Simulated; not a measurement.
# Gd4Sn2S10, PBE: a self-consistent calculation at fixed positions

Program: an electronic-structure code (development build), plane waves with its own PAW datasets. The cell is a slab in vacuum. It was generated, and needn't be a real material.

## Input

Lengths are in Å, energies in eV and positions fractional. Keys for the starting density, mixing and convergence are left out.

```yaml
crystal:
  lattice:
    - [3.985015, 0.0, 0.0]
    - [0.234366, 7.846725, 0.0]
    - [0.0, 0.0, 23.97149]
  atoms:
    - { symbol: Gd, position: [0.459489, 0.42544, 0.252368] }
    - { symbol: Gd, position: [0.515671, 0.553125, 0.093004] }
    - { symbol: Gd, position: [0.488148, 0.929398, 0.33042] }
    - { symbol: Gd, position: [0.483894, 0.069671, 0.021777] }
    - { symbol: Sn, position: [0.031505, 0.036451, 0.171471] }
    - { symbol: Sn, position: [0.994209, 0.476482, 0.413739] }
    - { symbol: S, position: [0.485266, 0.80545, 0.209105] }
    - { symbol: S, position: [0.483315, 0.190772, 0.145114] }
    - { symbol: S, position: [0.489826, 0.33121, 0.358343] }
    - { symbol: S, position: [0.459178, 0.667328, 0.439412] }
    - { symbol: S, position: [0.982784, 0.125902, 0.266835] }
    - { symbol: S, position: [0.953995, 0.821341, 0.077232] }
    - { symbol: S, position: [0.970464, 0.6593, 0.316431] }
    - { symbol: S, position: [0.007145, 0.35858, 0.038165] }
    - { symbol: S, position: [0.968116, 0.445133, 0.181829] }
    - { symbol: S, position: [0.962808, 0.995523, 0.398544] }
kpoints:
  mp_grid: { grid: [5, 3, 1], shift: [0.5, 0.0, 0.0] }
magnetization:
  spin_polarized: false
scf:
  occupations: { method: fermi_dirac }
  lower_state_search: "off"
hamiltonian:
  pseudopotentials: { kind: paw }
  xc: pbe
basis:
  ecutwfc: 420
```

## Result

- Free energy: -58385.6098 eV per cell, -3649.1006 eV per atom (its zero depends on the PAW datasets)
- Energy extrapolated to zero smearing: -58383.9093 eV per cell
- Valence electrons: 160
- k-points at the start of the run: 8
- Spin: not polarised

Electrons near each atom are the smooth valence density's integral over a sphere (radii in Å: Gd 1.40, Sn 1.40, S 1.32). The spheres may overlap, only waves up to 11 Å⁻¹ are summed, and the values aren't ionic charges.

| Atom | Electrons |
|---|---|
| Gd 1 | 15.85 |
| Gd 2 | 15.74 |
| Gd 3 | 15.81 |
| Gd 4 | 15.74 |
| Sn 5 | 12.34 |
| Sn 6 | 12.11 |
| S 7 | 5.17 |
| S 8 | 5.45 |
| S 9 | 5.26 |
| S 10 | 5.17 |
| S 11 | 5.35 |
| S 12 | 5.27 |
| S 13 | 5.23 |
| S 14 | 5.28 |
| S 15 | 5.38 |
| S 16 | 5.18 |

Long-wave Fourier components of the smooth valence density, as its integral over the cell times exp(-iG·r), in electrons:

| h k l | d, Å | Re | Im |
|---|---|---|---|
| 0 0 1 | 23.971 | 19.7 | -107 |
| 0 0 2 | 11.986 | -10.8 | -4.48 |
| 0 0 3 | 7.990 | 19.0 | -28.2 |
| 0 1 0 | 7.847 | -2.19 | -6.78 |
| 0 1 1 | 7.457 | 6.30 | -7.28 |
| 0 1 -1 | 7.457 | 13.4 | -13.9 |
| 0 1 2 | 6.565 | -5.94 | 2.63 |
| 0 1 -2 | 6.565 | 6.21 | 0.97 |
| 0 0 4 | 5.993 | -5.89 | -11.6 |
| 0 1 3 | 5.599 | 22.8 | 7.61 |
| 0 1 -3 | 5.599 | 6.00 | -8.95 |
| 0 0 5 | 4.794 | 11.2 | -13.6 |
| 0 1 4 | 4.763 | 9.38 | -18.8 |
| 0 1 -4 | 4.763 | -3.75 | -6.09 |

This state isn't known to be the ground state.
